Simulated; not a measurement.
# Rh2O4, r2SCAN +U with spin-orbit coupling: a self-consistent calculation at fixed positions

Program: an electronic-structure code (development build), plane waves with its own PAW datasets. The cell is a known structure type with other elements put in, at an estimated volume. It was generated, and needn't be a real material.

## Input

Lengths are in Å, energies in eV and positions fractional. Keys for the starting density, mixing and convergence are left out.

```yaml
crystal:
  lattice:
    - [4.65952068, 0.0, 0.0]
    - [0.0, 4.65952068, 0.0]
    - [0.0, 0.0, 3.06294373]
  atoms:
    - { symbol: Rh, position: [0.0, 0.0, 0.0] }
    - { symbol: Rh, position: [0.5, 0.5, 0.5] }
    - { symbol: O, position: [0.304, 0.304, 0.0] }
    - { symbol: O, position: [0.696, 0.696, 0.0] }
    - { symbol: O, position: [0.804, 0.196, 0.5] }
    - { symbol: O, position: [0.196, 0.804, 0.5] }
kpoints:
  mp_grid: { grid: [4, 4, 6], shift: [0.0, 0.0, 0.5] }
magnetization:
  noncollinear: true
  spin_orbit: true
scf:
  occupations: { method: fermi_dirac, width: 0.0113 }
hamiltonian:
  pseudopotentials: { kind: paw_fr }
  xc: r2scan
  hubbard:
    projectors: all-electron-ortho-atomic
    sites: [{ species: Rh, l: d, u_eff: 2.96 }]
basis:
  ecutwfc: 500
```

## Result

- Free energy: -15081.7891 eV per cell, -2513.6315 eV per atom (its zero depends on the PAW datasets)
- Energy extrapolated to zero smearing: -15081.7877 eV per cell
- Valence electrons: 58
- k-points at the start of the run: 18
- Spin: spinor wavefunctions, with every site's spin moment under 0.01 μB

Electrons near each atom are the smooth valence density's integral over a sphere (radii in Å: Rh 1.40, O 0.95). The spheres may overlap, only waves up to 11 Å⁻¹ are summed, and the values aren't ionic charges.

| Atom | Electrons |
|---|---|
| Rh 1 | 16.67 |
| Rh 2 | 16.67 |
| O 3 | 5.67 |
| O 4 | 5.67 |
| O 5 | 5.67 |
| O 6 | 5.67 |

Eigenvalues of the Hubbard occupation matrices (spin and orbital together):

- Rh 1 4d: 0.43 0.43 0.45 0.45 0.85 0.85 0.93 0.93 0.98 0.98
- Rh 2 4d: 0.43 0.43 0.45 0.45 0.85 0.85 0.93 0.93 0.98 0.98

Long-wave Fourier components of the smooth valence density, as its integral over the cell times exp(-iG·r), in electrons:

| h k l | d, Å | Re | Im |
|---|---|---|---|
| 1 1 0 | 3.295 | 24.5 | 0.00 |
| 1 -1 0 | 3.295 | 24.5 | 0.00 |
| 0 1 1 | 2.559 | 12.9 | 0.00 |
| 0 1 -1 | 2.559 | 12.9 | 0.00 |
| 1 0 1 | 2.559 | 12.9 | 0.00 |
| 1 0 -1 | 2.559 | 12.9 | 0.00 |
| 0 2 0 | 2.330 | 5.31 | 0.00 |
| 2 0 0 | 2.330 | 5.31 | 0.00 |
| 1 1 1 | 2.243 | -12.2 | 0.00 |
| 1 1 -1 | 2.243 | -12.2 | 0.00 |
| 1 -1 1 | 2.243 | 12.2 | 0.00 |
| 1 -1 -1 | 2.243 | 12.2 | 0.00 |
| 1 2 0 | 2.084 | 7.50 | 0.00 |
| 1 -2 0 | 2.084 | -7.50 | 0.00 |

A later search on this cell and these settings reached a state 33 meV per atom lower, so the state above isn't the ground state.
